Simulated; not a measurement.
# Cu2Se2Co2O2, LDA with spin-orbit coupling: a self-consistent calculation at fixed positions

Program: an electronic-structure code (development build), plane waves with its own PAW datasets. The cell is a known structure type with other elements put in, then strained and with its atoms displaced. It was generated, and needn't be a real material.

## Input

Lengths are in Å, energies in eV and positions fractional. Keys for the starting density, mixing and convergence are left out.

```yaml
crystal:
  lattice:
    - [3.802396, 0.004992, -0.016262]
    - [0.004992, 3.804037, 0.007972]
    - [-0.036784, 0.018033, 8.543272]
  atoms:
    - { symbol: Cu, position: [0.755539, 0.24416, 0.518182], spin: 1, spin_axis: [-0.00431, 0.00211, 0.99999] }
    - { symbol: Cu, position: [0.261604, 0.719, 0.49924], spin: 1, spin_axis: [-0.00431, 0.00211, 0.99999] }
    - { symbol: Se, position: [0.222968, 0.242844, 0.329056] }
    - { symbol: Se, position: [0.777236, 0.752922, 0.660733] }
    - { symbol: Co, position: [0.226047, 0.771465, 0.000873], spin: 3, spin_axis: [-0.00431, 0.00211, 0.99999] }
    - { symbol: Co, position: [0.771177, 0.272035, 0.013353], spin: 3, spin_axis: [-0.00431, 0.00211, 0.99999] }
    - { symbol: O, position: [0.263353, 0.254433, 0.929103] }
    - { symbol: O, position: [0.726168, 0.758317, 0.077376] }
kpoints:
  mp_grid: { grid: [5, 5, 2], shift: [0.0, 0.5, 0.0] }
magnetization:
  noncollinear: true
  spin_orbit: true
scf:
  occupations: { method: fermi_dirac, width: 0.114 }
hamiltonian:
  pseudopotentials: { kind: paw_fr }
  xc: lda
total_charge: -2
basis:
  ecutwfc: 420
```

## Result

- Free energy: -35091.5141 eV per cell, -4386.4393 eV per atom (its zero depends on the PAW datasets)
- Energy extrapolated to zero smearing: -35091.3480 eV per cell
- Valence electrons: 118
- k-points at the start of the run: 50
- Spin: spinor wavefunctions
- Total spin moment of the cell: about (0.3, -5.3, 0.0) μB

Electrons near each atom are the smooth valence density's integral over a sphere (radii in Å: Cu 1.40, Se 1.40, Co 1.39, O 0.95). The spheres may overlap, only waves up to 11 Å⁻¹ are summed, and the values aren't ionic charges. The spin moments are the program's own, under a smooth weight round each atom that overlaps its neighbours', so an atom can show some of a neighbour's spin and they needn't add up to the total.

| Atom | Electrons | Spin moment (x, y, z), μB |
|---|---|---|
| Cu 1 | 19.14 | 0.00, -0.03, 0.00 |
| Cu 2 | 19.09 | 0.00, -0.03, 0.00 |
| Se 3 | 15.30 | 0.00, -0.04, 0.00 |
| Se 4 | 15.47 | 0.00, -0.03, 0.00 |
| Co 5 | 16.97 | 0.14, -2.17, 0.01 |
| Co 6 | 16.97 | 0.12, -2.17, 0.02 |
| O 7 | 5.67 | 0.04, -0.60, 0.00 |
| O 8 | 5.68 | 0.04, -0.61, 0.00 |

Long-wave Fourier components of the smooth valence density, as its integral over the cell times exp(-iG·r), in electrons:

| h k l | d, Å | Re | Im |
|---|---|---|---|
| 0 0 1 | 8.543 | -8.96 | -0.16 |
| 0 0 2 | 4.271 | 54.4 | -7.19 |
| 0 1 0 | 3.804 | -1.65 | -0.29 |
| 1 0 0 | 3.802 | 6.37 | 0.02 |
| 1 0 -1 | 3.485 | 18.1 | -0.73 |
| 0 1 1 | 3.481 | -13.2 | -0.76 |
| 0 1 -1 | 3.470 | 17.5 | -0.27 |
| 1 0 1 | 3.463 | -15.3 | -0.70 |
| 1 0 -2 | 2.852 | -29.6 | 0.67 |
| 0 0 3 | 2.848 | 18.7 | 3.31 |
| 0 1 2 | 2.847 | 17.4 | 1.22 |
| 0 1 -2 | 2.835 | -22.4 | 1.11 |
| 1 0 2 | 2.828 | 30.6 | 0.08 |
| 1 1 0 | 2.693 | 22.8 | -1.48 |

This state isn't known to be the ground state.
